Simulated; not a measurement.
# Ge6Ta3, r2SCAN: a self-consistent calculation at fixed positions

Program: an electronic-structure code (development build), plane waves with its own PAW datasets. The cell matches entry 1528656 of the Crystallography Open Database, at 1.006 times its volume per atom.

## Input

Lengths are in Å, energies in eV and positions fractional. Keys for the starting density, mixing and convergence are left out.

```yaml
crystal:
  lattice:
    - [2.473999, 4.285089, 0.0]
    - [-2.473999, 4.285089, 0.0]
    - [0.0, 0.0, 6.743626]
  atoms:
    - { symbol: Ge, position: [0.164, 0.164, 0.5] }
    - { symbol: Ge, position: [0.836, 0.328, 0.83333] }
    - { symbol: Ge, position: [0.672, 0.164, 0.16667] }
    - { symbol: Ge, position: [0.836, 0.836, 0.5] }
    - { symbol: Ge, position: [0.164, 0.672, 0.83333] }
    - { symbol: Ge, position: [0.328, 0.836, 0.16667] }
    - { symbol: Ta, position: [0.5, 0.5, 0.5] }
    - { symbol: Ta, position: [0.5, 0.0, 0.83333] }
    - { symbol: Ta, position: [0.0, 0.5, 0.16667] }
kpoints:
  mp_grid: { grid: [4, 4, 3], shift: [0.0, 0.0, 0.5] }
magnetization:
  spin_polarized: false
scf:
  occupations: { method: gaussian, width: 0.0228 }
  lower_state_search: "off"
hamiltonian:
  pseudopotentials: { kind: paw }
  xc: r2scan
basis:
  ecutwfc: 500
```

## Result

- Free energy: -55652.2289 eV per cell, -6183.5810 eV per atom (its zero depends on the PAW datasets)
- Energy extrapolated to zero smearing: -55652.2283 eV per cell
- Valence electrons: 123
- k-points at the start of the run: 8
- Spin: not polarised

Electrons near each atom are the smooth valence density's integral over a sphere (radii in Å: Ge 1.40, Ta 1.40). The spheres may overlap, only waves up to 11 Å⁻¹ are summed, and the values aren't ionic charges.

| Atom | Electrons |
|---|---|
| Ge 1 | 13.22 |
| Ge 2 | 13.22 |
| Ge 3 | 13.22 |
| Ge 4 | 13.22 |
| Ge 5 | 13.22 |
| Ge 6 | 13.22 |
| Ta 7 | 11.21 |
| Ta 8 | 11.21 |
| Ta 9 | 11.21 |

Long-wave Fourier components of the smooth valence density, as its integral over the cell times exp(-iG·r), in electrons:

| h k l | d, Å | Re | Im |
|---|---|---|---|
| 0 1 0 | 4.285 | 3.68 | 0.00 |
| 1 0 0 | 4.285 | 3.68 | 0.00 |
| 1 1 0 | 4.285 | 3.68 | 0.00 |
| 1 1 1 | 3.617 | 5.01 | 0.00 |
| 1 1 -1 | 3.617 | 5.01 | 0.00 |
| 0 1 1 | 3.617 | -2.50 | -4.34 |
| 0 1 -1 | 3.617 | -2.50 | 4.34 |
| 1 0 1 | 3.617 | -2.50 | 4.34 |
| 1 0 -1 | 3.617 | -2.50 | -4.34 |
| 0 1 2 | 2.650 | 3.29 | -5.70 |
| 0 1 -2 | 2.650 | 3.29 | 5.70 |
| 1 0 2 | 2.650 | 3.29 | 5.70 |
| 1 0 -2 | 2.650 | 3.29 | -5.70 |
| 1 1 2 | 2.650 | -6.59 | 0.00 |

This state isn't known to be the ground state.
